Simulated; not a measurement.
# Co2Cl4, PBE +U: a self-consistent calculation at fixed positions

Program: an electronic-structure code (development build), plane waves with its own PAW datasets. The cell is a known structure type with other elements put in, at an estimated volume. It was generated, and needn't be a real material.

## Input

Lengths are in Å, energies in eV and positions fractional. Keys for the starting density, mixing and convergence are left out.

```yaml
crystal:
  lattice:
    - [5.73505977, 0.0, 0.0]
    - [0.0, 5.73505977, 0.0]
    - [0.0, 0.0, 3.76995115]
  atoms:
    - { symbol: Co, position: [0.0, 0.0, 0.0], spin: 3.0 }
    - { symbol: Co, position: [0.5, 0.5, 0.5], spin: -3.0 }
    - { symbol: Cl, position: [0.304, 0.304, 0.0] }
    - { symbol: Cl, position: [0.696, 0.696, 0.0] }
    - { symbol: Cl, position: [0.804, 0.196, 0.5] }
    - { symbol: Cl, position: [0.196, 0.804, 0.5] }
kpoints:
  mp_grid: { grid: [3, 3, 5], shift: [0.0, 0.0, 0.0] }
magnetization:
  spin_polarized: true
scf:
  occupations: { method: fermi_dirac }
hamiltonian:
  pseudopotentials: { kind: paw }
  xc: pbe
  hubbard:
    projectors: all-electron-ortho-atomic
    sites: [{ species: Co, l: d, u_eff: 5.33 }]
basis:
  ecutwfc: 420
```

## Result

- Free energy: -14571.4724 eV per cell, -2428.5787 eV per atom (its zero depends on the PAW datasets)
- Energy extrapolated to zero smearing: -14571.4724 eV per cell
- Valence electrons: 62
- k-points at the start of the run: 12
- Spin: collinear
- Total spin moment of the cell: about 0.0 μB

Electrons near each atom are the smooth valence density's integral over a sphere (radii in Å: Co 1.39, Cl 1.28). The spheres may overlap, only waves up to 11 Å⁻¹ are summed, and the values aren't ionic charges. The spin moments are the program's own, from other spheres that don't overlap.

| Atom | Electrons | Spin moment, μB |
|---|---|---|
| Co 1 | 15.98 | 2.68 |
| Co 2 | 15.98 | -2.68 |
| Cl 3 | 6.28 | -0.02 |
| Cl 4 | 6.28 | -0.02 |
| Cl 5 | 6.28 | 0.02 |
| Cl 6 | 6.28 | 0.02 |

Long-wave Fourier components of the smooth valence density, as its integral over the cell times exp(-iG·r), in electrons:

| h k l | d, Å | Re | Im |
|---|---|---|---|
| 1 1 0 | 4.055 | 29.9 | 0.00 |
| 1 -1 0 | 4.055 | 29.9 | 0.00 |
| 0 1 1 | 3.150 | 20.3 | 0.00 |
| 0 1 -1 | 3.150 | 20.3 | 0.00 |
| 1 0 1 | 3.150 | 20.3 | 0.00 |
| 1 0 -1 | 3.150 | 20.3 | 0.00 |
| 0 2 0 | 2.868 | 14.1 | 0.00 |
| 2 0 0 | 2.868 | 14.1 | 0.00 |
| 1 1 1 | 2.761 | -11.0 | 0.00 |
| 1 1 -1 | 2.761 | -11.0 | 0.00 |
| 1 -1 1 | 2.761 | 11.0 | 0.00 |
| 1 -1 -1 | 2.761 | 11.0 | 0.00 |
| 1 2 0 | 2.565 | 6.43 | 0.00 |
| 1 -2 0 | 2.565 | -6.43 | 0.00 |

This state isn't known to be the ground state.
